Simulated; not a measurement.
# BF3, r2SCAN50: a self-consistent calculation at fixed positions

Program: an electronic-structure code (development build), plane waves with its own PAW datasets. The system is an isolated atom, molecule or cluster in a periodic box.

## Input

Lengths are in Å, energies in eV and positions fractional. Keys for the starting density, mixing and convergence are left out.

```yaml
crystal:
  lattice:
    - [14.211078, 0.0, 0.0]
    - [0.0, 12.629914, 0.0]
    - [0.0, 0.0, 14.161866]
  atoms:
    - { symbol: B, position: [0.487173622, 0.498865182, 0.518592754] }
    - { symbol: F, position: [0.581803668, 0.470551158, 0.537650306] }
    - { symbol: F, position: [0.460718424, 0.529448842, 0.419649553] }
    - { symbol: F, position: [0.418196332, 0.480468186, 0.580350447] }
kpoints:
  mp_grid: { grid: [1, 1, 1], shift: [0, 0, 0] }
magnetization:
  spin_polarized: false
scf:
  occupations: { method: fermi_dirac }
hamiltonian:
  pseudopotentials: { kind: paw }
  xc: r2scan50
basis:
  ecutwfc: 500
```

## Result

- Free energy: -2585.3724 eV per cell, -646.3431 eV per atom (its zero depends on the PAW datasets)
- Valence electrons: 24
- k-points at the start of the run: 1
- Spin: not polarised

Electrons near each atom are the smooth valence density's integral over a sphere (radii in Å: B 1.15, F 0.96). The spheres may overlap, only waves up to 11 Å⁻¹ are summed, and the values aren't ionic charges.

| Atom | Electrons |
|---|---|
| B 1 | 4.74 |
| F 2 | 6.82 |
| F 3 | 6.77 |
| F 4 | 6.87 |

Long-wave Fourier components of the smooth valence density, as its integral over the cell times exp(-iG·r), in electrons:

| h k l | d, Å | Re | Im |
|---|---|---|---|
| 1 0 0 | 14.211 | -21.5 | -1.91 |
| 0 0 1 | 14.162 | -21.6 | 1.88 |
| 0 1 0 | 12.630 | -23.2 | -0.89 |
| 1 0 1 | 10.031 | 19.4 | 0.03 |
| 1 0 -1 | 10.031 | 19.4 | 2.64 |
| 1 1 0 | 9.440 | 21.4 | 2.52 |
| 1 -1 0 | 9.440 | 20.3 | 1.24 |
| 0 1 1 | 9.426 | 22.3 | -0.96 |
| 0 1 -1 | 9.426 | 19.6 | 2.75 |
| 1 1 1 | 7.855 | -20.6 | -0.89 |
| 1 1 -1 | 7.855 | -18.0 | -3.07 |
| 1 -1 1 | 7.855 | -17.1 | 0.84 |
| 1 -1 -1 | 7.855 | -19.4 | -2.15 |
| 2 0 0 | 7.106 | 15.1 | 3.55 |

This state isn't known to be the ground state.
